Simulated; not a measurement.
# LaBi, a composed functional: a self-consistent calculation at fixed positions

Program: an electronic-structure code (development build), plane waves with its own PAW datasets. The cell is a known structure type with other elements put in, then strained and with its atoms displaced. It was generated, and needn't be a real material.

## Input

Lengths are in Å, energies in eV and positions fractional. Keys for the starting density, mixing and convergence are left out.

```yaml
crystal:
  lattice:
    - [-0.119446, 3.120456, 3.240053]
    - [3.209186, -0.094323, 3.21493]
    - [3.289347, 3.175493, -0.174483]
  atoms:
    - { symbol: La, position: [0.000153, 0.003663, 0.998469] }
    - { symbol: Bi, position: [0.493795, 0.526551, 0.487746] }
kpoints:
  mp_grid: { grid: [5, 5, 5], shift: [0.0, 0.5, 0.5] }
magnetization:
  spin_polarized: false
scf:
  occupations: { method: methfessel_paxton, width: 0.0888 }
  lower_state_search: "off"
hamiltonian:
  pseudopotentials: { kind: paw }
  xc:
    exchange: { pbe: { weight: 1.0, kappa: 0.734, mu: 0.2178 } }
    correlation: pbe
basis:
  ecutwfc: 420
```

## Result

- Free energy: -18639.4544 eV per cell, -9319.7272 eV per atom (its zero depends on the PAW datasets)
- Energy extrapolated to zero smearing: -18639.4543 eV per cell
- Valence electrons: 26
- k-points at the start of the run: 63
- Spin: not polarised

Electrons near each atom are the smooth valence density's integral over a sphere (radii in Å: La 1.40, Bi 1.40). The spheres may overlap, only waves up to 11 Å⁻¹ are summed, and the values aren't ionic charges.

| Atom | Electrons |
|---|---|
| La 1 | 8.19 |
| Bi 2 | 13.07 |

Long-wave Fourier components of the smooth valence density, as its integral over the cell times exp(-iG·r), in electrons:

| h k l | d, Å | Re | Im |
|---|---|---|---|
| 0 0 1 | 3.893 | -4.35 | -0.73 |
| 1 0 0 | 3.806 | -4.34 | -0.39 |
| 0 1 0 | 3.775 | -4.19 | 1.52 |
| 1 1 1 | 3.629 | -4.26 | 0.41 |
| 1 1 0 | 3.308 | 13.3 | -1.24 |
| 0 1 1 | 3.304 | 13.3 | -0.85 |
| 1 0 1 | 3.192 | 12.7 | 1.02 |
| 1 0 -1 | 2.412 | 8.48 | -0.25 |
| 0 1 -1 | 2.352 | 7.91 | -1.44 |
| 1 -1 0 | 2.312 | 7.72 | 1.18 |
| 1 1 2 | 2.280 | 7.63 | 0.13 |
| 1 2 1 | 2.270 | 7.46 | -1.24 |
| 2 1 1 | 2.245 | 7.40 | -0.09 |
| 1 1 -1 | 2.046 | -2.76 | 0.85 |

This state isn't known to be the ground state.
